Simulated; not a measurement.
# Ni2S2Bi, r2SCAN: a self-consistent calculation at fixed positions

Program: an electronic-structure code (development build), plane waves with its own PAW datasets. The cell is a known structure type with other elements put in, then strained and with its atoms displaced. It was generated, and needn't be a real material.

## Input

Lengths are in Å, energies in eV and positions fractional. Keys for the starting density, mixing and convergence are left out.

```yaml
crystal:
  lattice:
    - [0.024901, 3.75184, 0.00265]
    - [3.782651, 0.024901, 0.024502]
    - [1.86252, 1.883908, -6.456553]
  atoms:
    - { symbol: Ni, position: [0.741456, 0.280324, 0.487567] }
    - { symbol: Ni, position: [0.244328, 0.720071, 0.517765] }
    - { symbol: S, position: [0.342773, 0.354474, 0.29092] }
    - { symbol: S, position: [0.650705, 0.661471, 0.718043] }
    - { symbol: Bi, position: [0.023051, 0.965515, 0.005398] }
kpoints:
  mp_grid: { grid: [5, 5, 3], shift: [0.5, 0.0, 0.0] }
magnetization:
  spin_polarized: false
scf:
  occupations: { method: fermi_dirac }
  lower_state_search: "off"
hamiltonian:
  pseudopotentials: { kind: paw }
  xc: r2scan
basis:
  ecutwfc: 500
```

## Result

- Free energy: -25913.5448 eV per cell, -5182.7090 eV per atom (its zero depends on the PAW datasets)
- Energy extrapolated to zero smearing: -25913.4710 eV per cell
- Valence electrons: 63
- k-points at the start of the run: 38
- Spin: not polarised

Electrons near each atom are the smooth valence density's integral over a sphere (radii in Å: Ni 1.38, S 1.32, Bi 1.40). The spheres may overlap, only waves up to 11 Å⁻¹ are summed, and the values aren't ionic charges.

| Atom | Electrons |
|---|---|
| Ni 1 | 17.82 |
| Ni 2 | 17.82 |
| S 3 | 5.43 |
| S 4 | 5.41 |
| Bi 5 | 12.60 |

Long-wave Fourier components of the smooth valence density, as its integral over the cell times exp(-iG·r), in electrons:

| h k l | d, Å | Re | Im |
|---|---|---|---|
| 0 0 1 | 6.470 | -23.0 | 0.20 |
| 0 1 0 | 3.643 | -0.37 | 2.21 |
| 0 1 1 | 3.618 | 7.37 | 1.99 |
| 1 0 0 | 3.604 | 5.04 | -1.43 |
| 1 0 1 | 3.602 | 7.60 | -1.53 |
| 0 0 2 | 3.235 | 30.9 | -1.20 |
| 0 1 -1 | 2.862 | 19.1 | 1.86 |
| 1 0 -1 | 2.832 | 9.32 | -0.74 |
| 1 0 2 | 2.829 | 5.94 | -1.75 |
| 0 1 2 | 2.826 | 11.3 | 0.66 |
| 1 1 1 | 2.681 | -14.7 | -0.67 |
| 1 -1 0 | 2.646 | -14.7 | -3.24 |
| 1 1 0 | 2.486 | 29.2 | 1.54 |
| 1 1 2 | 2.468 | 30.4 | 0.30 |

This state isn't known to be the ground state.
